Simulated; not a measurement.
# Br2Sr, PBE with spin-orbit coupling: a self-consistent calculation at fixed positions

Program: an electronic-structure code (development build), plane waves with its own PAW datasets. The cell is a crystal's, with a point defect. It was generated, and needn't be a real material.

## Input

Lengths are in Å, energies in eV and positions fractional. Keys for the starting density, mixing and convergence are left out.

```yaml
crystal:
  lattice:
    - [-0.020063, 3.541782, 3.609251]
    - [3.64396, -0.034979, 3.624167]
    - [3.608599, 3.521337, 0.000382]
  atoms:
    - { symbol: Br, position: [0.0206, 0.945273, 0.026299] }
    - { symbol: Sr, position: [0.27364, 0.274527, 0.197287] }
    - { symbol: Br, position: [0.794857, 0.738281, 0.761888] }
kpoints:
  mp_grid: { grid: [4, 4, 4], shift: [0.5, 0.0, 0.5] }
magnetization:
  noncollinear: true
  spin_orbit: true
scf:
  occupations: { method: cold, width: 0.0145 }
hamiltonian:
  pseudopotentials: { kind: paw_fr }
  xc: pbe
basis:
  ecutwfc: 420
```

## Result

- Free energy: -9116.4750 eV per cell, -3038.8250 eV per atom (its zero depends on the PAW datasets)
- Energy extrapolated to zero smearing: -9116.4750 eV per cell
- Valence electrons: 24
- k-points at the start of the run: 32
- Spin: spinor wavefunctions, with every site's spin moment under 0.01 μB

Electrons near each atom are the smooth valence density's integral over a sphere (radii in Å: Br 1.40, Sr 1.40). The spheres may overlap, only waves up to 11 Å⁻¹ are summed, and the values aren't ionic charges.

| Atom | Electrons |
|---|---|
| Br 1 | 6.23 |
| Sr 2 | 7.97 |
| Br 3 | 6.14 |

Long-wave Fourier components of the smooth valence density, as its integral over the cell times exp(-iG·r), in electrons:

| h k l | d, Å | Re | Im |
|---|---|---|---|
| 0 1 0 | 4.190 | 3.00 | -0.07 |
| 1 0 0 | 4.167 | 4.88 | -2.41 |
| 1 1 1 | 4.136 | 3.10 | 2.07 |
| 0 0 1 | 4.135 | 6.88 | -2.13 |
| 0 1 1 | 3.636 | -5.60 | -0.32 |
| 1 1 0 | 3.616 | -5.36 | 3.25 |
| 1 0 1 | 3.549 | -5.34 | -0.79 |
| 1 2 1 | 2.570 | 7.58 | -0.11 |
| 1 -1 0 | 2.559 | 7.37 | -1.60 |
| 1 0 -1 | 2.559 | 7.33 | -2.09 |
| 0 1 -1 | 2.538 | 6.92 | -0.48 |
| 2 1 1 | 2.528 | 7.23 | -1.64 |
| 1 1 2 | 2.520 | 7.17 | 0.40 |
| 0 2 1 | 2.199 | 1.06 | 2.29 |

This state isn't known to be the ground state.
